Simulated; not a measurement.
# Sn2CeAg2, r2SCAN +U with spin-orbit coupling: a self-consistent calculation at fixed positions

Program: an electronic-structure code (development build), plane waves with its own PAW datasets. The cell is a known structure type with other elements put in, at an estimated volume. It was generated, and needn't be a real material.

## Input

Lengths are in Å, energies in eV and positions fractional. Keys for the starting density, mixing and convergence are left out.

```yaml
crystal:
  lattice:
    - [0.0, 4.51971, 0.0]
    - [4.51971, 0.0, 0.0]
    - [2.259855, 2.259855, -5.770514]
  atoms:
    - { symbol: Sn, position: [0.38, 0.38, 0.24] }
    - { symbol: Sn, position: [0.62, 0.62, 0.76] }
    - { symbol: Ce, position: [0.0, 0.0, 0.0] }
    - { symbol: Ag, position: [0.75, 0.25, 0.5] }
    - { symbol: Ag, position: [0.25, 0.75, 0.5] }
kpoints:
  mp_grid: { grid: [4, 4, 3], shift: [0.5, 0.5, 0.5] }
magnetization:
  noncollinear: true
  spin_orbit: true
scf:
  occupations: { method: fermi_dirac, width: 0.0553 }
hamiltonian:
  pseudopotentials: { kind: paw_fr }
  xc: r2scan
  hubbard:
    projectors: all-electron-ortho-atomic
    sites: [{ species: Ag, l: d, u: 2.61, j: 0.84 }]
basis:
  ecutwfc: 500
```

## Result

- Free energy: -33825.6810 eV per cell, -6765.1362 eV per atom (its zero depends on the PAW datasets)
- Energy extrapolated to zero smearing: -33825.6355 eV per cell
- Valence electrons: 78
- k-points at the start of the run: 16
- Spin: spinor wavefunctions, with every site's spin moment under 0.01 μB

Electrons near each atom are the smooth valence density's integral over a sphere (radii in Å: Sn 1.40, Ce 1.40, Ag 1.40). The spheres may overlap, only waves up to 11 Å⁻¹ are summed, and the values aren't ionic charges.

| Atom | Electrons |
|---|---|
| Sn 1 | 12.45 |
| Sn 2 | 12.45 |
| Ce 3 | 9.20 |
| Ag 4 | 18.23 |
| Ag 5 | 18.23 |

Eigenvalues of the Hubbard occupation matrices (spin and orbital together):

- Ag 4 4d: 0.97 0.97 0.97 0.97 0.98 0.98 0.99 0.99 0.99 0.99
- Ag 5 4d: 0.97 0.97 0.97 0.97 0.98 0.98 0.99 0.99 0.99 0.99

Long-wave Fourier components of the smooth valence density, as its integral over the cell times exp(-iG·r), in electrons:

| h k l | d, Å | Re | Im |
|---|---|---|---|
| 0 0 1 | 5.771 | -23.3 | 0.00 |
| 0 1 0 | 4.208 | -8.13 | 0.00 |
| 0 1 1 | 4.208 | -8.13 | 0.00 |
| 1 0 0 | 4.208 | -8.13 | 0.00 |
| 1 0 1 | 4.208 | -8.13 | 0.00 |
| 1 1 1 | 3.196 | -4.34 | 0.00 |
| 1 -1 0 | 3.196 | -4.36 | 0.00 |
| 0 1 2 | 2.929 | 14.5 | 0.00 |
| 0 1 -1 | 2.929 | 14.5 | 0.00 |
| 1 0 2 | 2.929 | 14.5 | 0.00 |
| 1 0 -1 | 2.929 | 14.5 | 0.00 |
| 0 0 2 | 2.885 | 13.0 | 0.00 |
| 1 1 0 | 2.796 | 28.9 | 0.00 |
| 1 1 2 | 2.796 | 28.9 | 0.00 |

A later search on this cell and these settings reached a state 78 meV per atom lower, so the state above isn't the ground state. An open f shell has many self-consistent states, and a run often ends in a higher one.
